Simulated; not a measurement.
# HgN2Ru2, PBE: a self-consistent calculation at fixed positions

Program: an electronic-structure code (development build), plane waves with its own PAW datasets. The cell is a known structure type with other elements put in, at an estimated volume. It was generated, and needn't be a real material.

## Input

Lengths are in Å, energies in eV and positions fractional. Keys for the starting density, mixing and convergence are left out.

```yaml
crystal:
  lattice:
    - [3.652256, 3.652256, 0.0]
    - [3.652256, -3.652256, 0.0]
    - [0.0, 0.0, -3.652256]
  atoms:
    - { symbol: Hg, position: [0.0, 0.0, 0.0] }
    - { symbol: "N", position: [0.25, 0.75, 0.0] }
    - { symbol: "N", position: [0.75, 0.25, 0.0] }
    - { symbol: Ru, position: [0.25, 0.25, 0.5] }
    - { symbol: Ru, position: [0.75, 0.75, 0.5] }
kpoints:
  mp_grid: { grid: [4, 4, 5], shift: [0.0, 0.0, 0.0] }
magnetization:
  spin_polarized: false
scf:
  occupations: { method: fermi_dirac }
  lower_state_search: "off"
hamiltonian:
  pseudopotentials: { kind: paw }
  xc: pbe
basis:
  ecutwfc: 420
```

## Result

- Free energy: -26321.7116 eV per cell, -5264.3423 eV per atom (its zero depends on the PAW datasets)
- Energy extrapolated to zero smearing: -26321.5061 eV per cell
- Valence electrons: 62
- k-points at the start of the run: 21
- Spin: not polarised

Electrons near each atom are the smooth valence density's integral over a sphere (radii in Å: Hg 1.40, N 1.02, Ru 1.40). The spheres may overlap, only waves up to 11 Å⁻¹ are summed, and the values aren't ionic charges.

| Atom | Electrons |
|---|---|
| Hg 1 | 19.71 |
| N 2 | 4.58 |
| N 3 | 4.58 |
| Ru 4 | 14.60 |
| Ru 5 | 14.60 |

Long-wave Fourier components of the smooth valence density, as its integral over the cell times exp(-iG·r), in electrons:

| h k l | d, Å | Re | Im |
|---|---|---|---|
| 0 1 0 | 5.165 | 16.7 | 0.00 |
| 1 0 0 | 5.165 | 16.7 | 0.00 |
| 1 -1 0 | 3.652 | 28.8 | 0.00 |
| 0 0 1 | 3.652 | -0.48 | 0.00 |
| 1 1 0 | 3.652 | -0.48 | 0.00 |
| 0 1 1 | 2.982 | 12.1 | 0.00 |
| 0 1 -1 | 2.982 | 12.1 | 0.00 |
| 1 0 1 | 2.982 | 12.1 | 0.00 |
| 1 0 -1 | 2.982 | 12.1 | 0.00 |
| 0 2 0 | 2.583 | -11.5 | 0.00 |
| 1 -1 1 | 2.583 | -11.5 | 0.00 |
| 1 -1 -1 | 2.583 | -11.5 | 0.00 |
| 2 0 0 | 2.583 | -11.5 | 0.00 |
| 1 1 1 | 2.583 | 32.8 | 0.00 |

This state isn't known to be the ground state.
